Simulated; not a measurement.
# Mn2O6Sr2, LDA +U: a self-consistent calculation at fixed positions

Program: an electronic-structure code (development build), plane waves with its own PAW datasets. The cell is a known structure type with other elements put in, at an estimated volume. It was generated, and needn't be a real material.

## Input

Lengths are in Å, energies in eV and positions fractional. Keys for the starting density, mixing and convergence are left out.

```yaml
crystal:
  lattice:
    - [0.0, 3.83752594, 3.83752594]
    - [3.83752594, 0.0, 3.83752594]
    - [3.83752594, 3.83752594, 0.0]
  atoms:
    - { symbol: Mn, position: [0.0, 0.0, 0.0], spin: -1.0 }
    - { symbol: Mn, position: [0.5, 0.5, 0.5], spin: 1.0 }
    - { symbol: O, position: [0.75, 0.25, 0.25] }
    - { symbol: O, position: [0.25, 0.75, 0.75] }
    - { symbol: O, position: [0.25, 0.75, 0.25] }
    - { symbol: O, position: [0.75, 0.25, 0.75] }
    - { symbol: O, position: [0.25, 0.25, 0.75] }
    - { symbol: O, position: [0.75, 0.75, 0.25] }
    - { symbol: Sr, position: [0.25, 0.25, 0.25] }
    - { symbol: Sr, position: [0.75, 0.75, 0.75] }
kpoints:
  mp_grid: { grid: [4, 4, 4], shift: [0.0, 0.0, 0.0] }
magnetization:
  spin_polarized: true
scf:
  occupations: { method: gaussian, width: 0.0988 }
hamiltonian:
  pseudopotentials: { kind: paw }
  xc: lda
  hubbard:
    projectors: all-electron-ortho-atomic
    sites: [{ species: Mn, l: d, u_eff: 1.64 }]
basis:
  ecutwfc: 420
```

## Result

- Free energy: -17908.6078 eV per cell, -1790.8608 eV per atom (its zero depends on the PAW datasets)
- Valence electrons: 86
- Spin: collinear
- Total spin moment of the cell: about 0.0 μB

Electrons near each atom are the smooth valence density's integral over a sphere (radii in Å: Mn 1.40, O 0.95, Sr 1.40). The spheres may overlap, only waves up to 11 Å⁻¹ are summed, and the values aren't ionic charges. The spin moments are the program's own, from other spheres that don't overlap.

| Atom | Electrons | Spin moment, μB |
|---|---|---|
| Mn 1 | 15.64 | -2.37 |
| Mn 2 | 15.64 | 2.37 |
| O 3 | 5.67 | 0.00 |
| O 4 | 5.67 | 0.00 |
| O 5 | 5.67 | 0.00 |
| O 6 | 5.67 | 0.00 |
| O 7 | 5.67 | 0.00 |
| O 8 | 5.67 | 0.00 |
| Sr 9 | 8.08 | 0.00 |
| Sr 10 | 8.08 | 0.00 |

Long-wave Fourier components of the smooth valence density, as its integral over the cell times exp(-iG·r), in electrons:

| h k l | d, Å | Re | Im |
|---|---|---|---|
| 0 1 1 | 3.837 | 21.2 | 0.00 |
| 1 0 1 | 3.837 | 21.2 | 0.00 |
| 1 1 0 | 3.837 | 21.2 | 0.00 |
| 1 1 2 | 2.713 | 18.8 | 0.00 |
| 1 2 1 | 2.713 | 18.8 | 0.00 |
| 1 -1 0 | 2.713 | 18.8 | 0.00 |
| 2 1 1 | 2.713 | 18.8 | 0.00 |
| 0 1 -1 | 2.713 | 18.8 | 0.00 |
| 1 0 -1 | 2.713 | 18.8 | 0.00 |
| 2 2 2 | 2.216 | -9.99 | 0.00 |
| 0 0 2 | 2.216 | -9.99 | 0.00 |
| 0 2 0 | 2.216 | -9.99 | 0.00 |
| 2 0 0 | 2.216 | -9.99 | 0.00 |
| 0 2 2 | 1.919 | 35.1 | 0.00 |

This state isn't known to be the ground state.
